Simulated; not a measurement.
# In2Sb4S8Br2, r2SCAN: a self-consistent calculation at fixed positions

Program: an electronic-structure code (development build), plane waves with its own PAW datasets. The cell is a known structure type with other elements put in, at an estimated volume. It was generated, and needn't be a real material.

## Input

Lengths are in Å, energies in eV and positions fractional. Keys for the starting density, mixing and convergence are left out.

```yaml
crystal:
  lattice:
    - [0.0, 3.879705, 0.0]
    - [10.009981, -1.939852, 0.0]
    - [-4.624403, 1.939852, -10.236297]
  atoms:
    - { symbol: In, position: [0.16236, 0.88522, 0.5605] }
    - { symbol: In, position: [0.83764, 0.11478, 0.4395] }
    - { symbol: Sb, position: [0.45245, 0.68286, 0.77796] }
    - { symbol: Sb, position: [0.54755, 0.31714, 0.22204] }
    - { symbol: Sb, position: [0.79851, 0.69173, 0.09471] }
    - { symbol: Sb, position: [0.20149, 0.30827, 0.90529] }
    - { symbol: S, position: [0.18214, 0.49788, 0.1336] }
    - { symbol: S, position: [0.81786, 0.50212, 0.8664] }
    - { symbol: S, position: [0.40261, 0.82457, 0.01935] }
    - { symbol: S, position: [0.59739, 0.17543, 0.98065] }
    - { symbol: S, position: [0.03729, 0.85728, 0.7827] }
    - { symbol: S, position: [0.96271, 0.14272, 0.2173] }
    - { symbol: Br, position: [0.60543, 0.68056, 0.4697] }
    - { symbol: Br, position: [0.39457, 0.31944, 0.5303] }
    - { symbol: S, position: [0.28816, 0.92494, 0.34862] }
    - { symbol: S, position: [0.71184, 0.07506, 0.65138] }
kpoints:
  mp_grid: { grid: [5, 2, 2], shift: [0.0, 0.5, 0.0] }
magnetization:
  spin_polarized: false
scf:
  occupations: { method: fermi_dirac }
  lower_state_search: "off"
hamiltonian:
  pseudopotentials: { kind: paw }
  xc: r2scan
basis:
  ecutwfc: 500
```

## Result

- Free energy: -50060.6901 eV per cell, -3128.7931 eV per atom (its zero depends on the PAW datasets)
- Energy extrapolated to zero smearing: -50060.6900 eV per cell
- Valence electrons: 148
- k-points at the start of the run: 10
- Spin: not polarised

Electrons near each atom are the smooth valence density's integral over a sphere (radii in Å: In 1.40, Sb 1.40, S 1.32, Br 1.40). The spheres may overlap, only waves up to 11 Å⁻¹ are summed, and the values aren't ionic charges.

| Atom | Electrons |
|---|---|
| In 1 | 11.39 |
| In 2 | 11.39 |
| Sb 3 | 12.91 |
| Sb 4 | 12.91 |
| Sb 5 | 12.88 |
| Sb 6 | 12.88 |
| S 7 | 5.30 |
| S 8 | 5.30 |
| S 9 | 5.29 |
| S 10 | 5.29 |
| S 11 | 5.29 |
| S 12 | 5.29 |
| Br 13 | 6.14 |
| Br 14 | 6.14 |
| S 15 | 5.34 |
| S 16 | 5.34 |

Long-wave Fourier components of the smooth valence density, as its integral over the cell times exp(-iG·r), in electrons:

| h k l | d, Å | Re | Im |
|---|---|---|---|
| 0 0 1 | 10.236 | 7.19 | 0.00 |
| 0 1 0 | 9.122 | 2.07 | 0.00 |
| 0 1 -1 | 8.859 | -11.1 | 0.00 |
| 0 1 1 | 5.737 | -41.0 | 0.00 |
| 0 1 -2 | 5.542 | -3.90 | 0.00 |
| 0 0 2 | 5.118 | 7.55 | 0.00 |
| 0 2 -1 | 5.002 | -14.1 | 0.00 |
| 0 2 0 | 4.561 | -28.9 | 0.00 |
| 0 2 -2 | 4.429 | -1.34 | 0.00 |
| 0 1 2 | 3.840 | 22.6 | 0.00 |
| 1 -1 1 | 3.790 | -8.29 | 0.00 |
| 1 0 0 | 3.790 | -8.29 | 0.00 |
| 0 1 -3 | 3.741 | -20.2 | 0.00 |
| 1 0 1 | 3.675 | 12.0 | 0.00 |

This state isn't known to be the ground state.
